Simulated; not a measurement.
# Sb8Ho6, RPBE +U: a self-consistent calculation at fixed positions

Program: an electronic-structure code (development build), plane waves with its own PAW datasets. The cell is a known structure type with other elements put in, at an estimated volume. It was generated, and needn't be a real material.

## Input

Lengths are in Å, energies in eV and positions fractional. Keys for the starting density, mixing and convergence are left out.

```yaml
crystal:
  lattice:
    - [-4.661125, 4.661125, 4.661125]
    - [4.661125, -4.661125, 4.661125]
    - [4.661125, 4.661125, -4.661125]
  atoms:
    - { symbol: Sb, position: [0.166, 0.166, 0.166] }
    - { symbol: Sb, position: [0.834, 0.5, 0.0] }
    - { symbol: Sb, position: [0.5, 0.0, 0.334] }
    - { symbol: Sb, position: [0.0, 0.834, 0.5] }
    - { symbol: Sb, position: [0.334, 0.5, 0.0] }
    - { symbol: Sb, position: [0.666, 0.666, 0.666] }
    - { symbol: Sb, position: [0.0, 0.334, 0.5] }
    - { symbol: Sb, position: [0.5, 0.0, 0.834] }
    - { symbol: Ho, position: [0.25, 0.625, 0.375] }
    - { symbol: Ho, position: [0.375, 0.25, 0.625] }
    - { symbol: Ho, position: [0.75, 0.875, 0.125] }
    - { symbol: Ho, position: [0.125, 0.75, 0.875] }
    - { symbol: Ho, position: [0.625, 0.375, 0.25] }
    - { symbol: Ho, position: [0.875, 0.125, 0.75] }
kpoints:
  mp_grid: { grid: [3, 3, 3], shift: [0.5, 0.5, 0.5] }
magnetization:
  spin_polarized: false
scf:
  occupations: { method: fermi_dirac }
hamiltonian:
  pseudopotentials: { kind: paw }
  xc: rpbe
  hubbard:
    projectors: all-electron-ortho-atomic
    sites: [{ species: Ho, l: f, u_eff: 3.8 }]
basis:
  ecutwfc: 420
```

## Result

- Free energy: -119914.5064 eV per cell, -8565.3219 eV per atom (its zero depends on the PAW datasets)
- Energy extrapolated to zero smearing: -119914.0747 eV per cell
- Valence electrons: 246
- k-points at the start of the run: 14 (the crystal's symmetry wasn't imposed)
- Spin: not polarised

Electrons near each atom are the smooth valence density's integral over a sphere (radii in Å: Sb 1.40, Ho 1.40). The spheres may overlap, only waves up to 11 Å⁻¹ are summed, and the values aren't ionic charges.

| Atom | Electrons |
|---|---|
| Sb 1 | 13.14 |
| Sb 2 | 13.13 |
| Sb 3 | 13.14 |
| Sb 4 | 13.14 |
| Sb 5 | 13.14 |
| Sb 6 | 13.14 |
| Sb 7 | 13.14 |
| Sb 8 | 13.13 |
| Ho 9 | 18.88 |
| Ho 10 | 18.88 |
| Ho 11 | 18.88 |
| Ho 12 | 18.88 |
| Ho 13 | 18.88 |
| Ho 14 | 18.88 |

Eigenvalues of the Hubbard occupation matrices (for one spin):

- Ho 9 4f: 0.02 0.29 0.99 1.00 1.00 1.00 1.00
- Ho 10 4f: 0.02 0.29 0.99 1.00 1.00 1.00 1.00
- Ho 11 4f: 0.02 0.29 0.99 1.00 1.00 1.00 1.00
- Ho 12 4f: 0.02 0.29 0.99 1.00 1.00 1.00 1.00
- Ho 13 4f: 0.02 0.29 0.99 1.00 1.00 1.00 1.00
- Ho 14 4f: 0.02 0.29 0.99 1.00 1.00 1.00 1.00

Long-wave Fourier components of the smooth valence density, as its integral over the cell times exp(-iG·r), in electrons:

| h k l | d, Å | Re | Im |
|---|---|---|---|
| 0 2 -1 | 3.806 | 0.47 | 25.6 |
| 1 1 0 | 3.806 | -0.47 | 25.6 |
| 1 1 -2 | 3.806 | 0.47 | -25.6 |
| 0 1 1 | 3.806 | -0.46 | 25.6 |
| 0 1 -2 | 3.806 | -0.46 | 25.6 |
| 1 0 1 | 3.806 | -0.47 | 25.6 |
| 1 0 -2 | 3.806 | 0.46 | -25.6 |
| 1 -2 0 | 3.806 | -0.46 | 25.6 |
| 1 -2 1 | 3.806 | 0.47 | -25.6 |
| 2 0 -1 | 3.806 | -0.46 | -25.6 |
| 2 -1 0 | 3.806 | 0.47 | 25.6 |
| 2 -1 -1 | 3.806 | 0.46 | 25.6 |
| 0 0 2 | 3.296 | -9.22 | 0.00 |
| 0 2 0 | 3.296 | -9.22 | 0.00 |

This state isn't known to be the ground state.
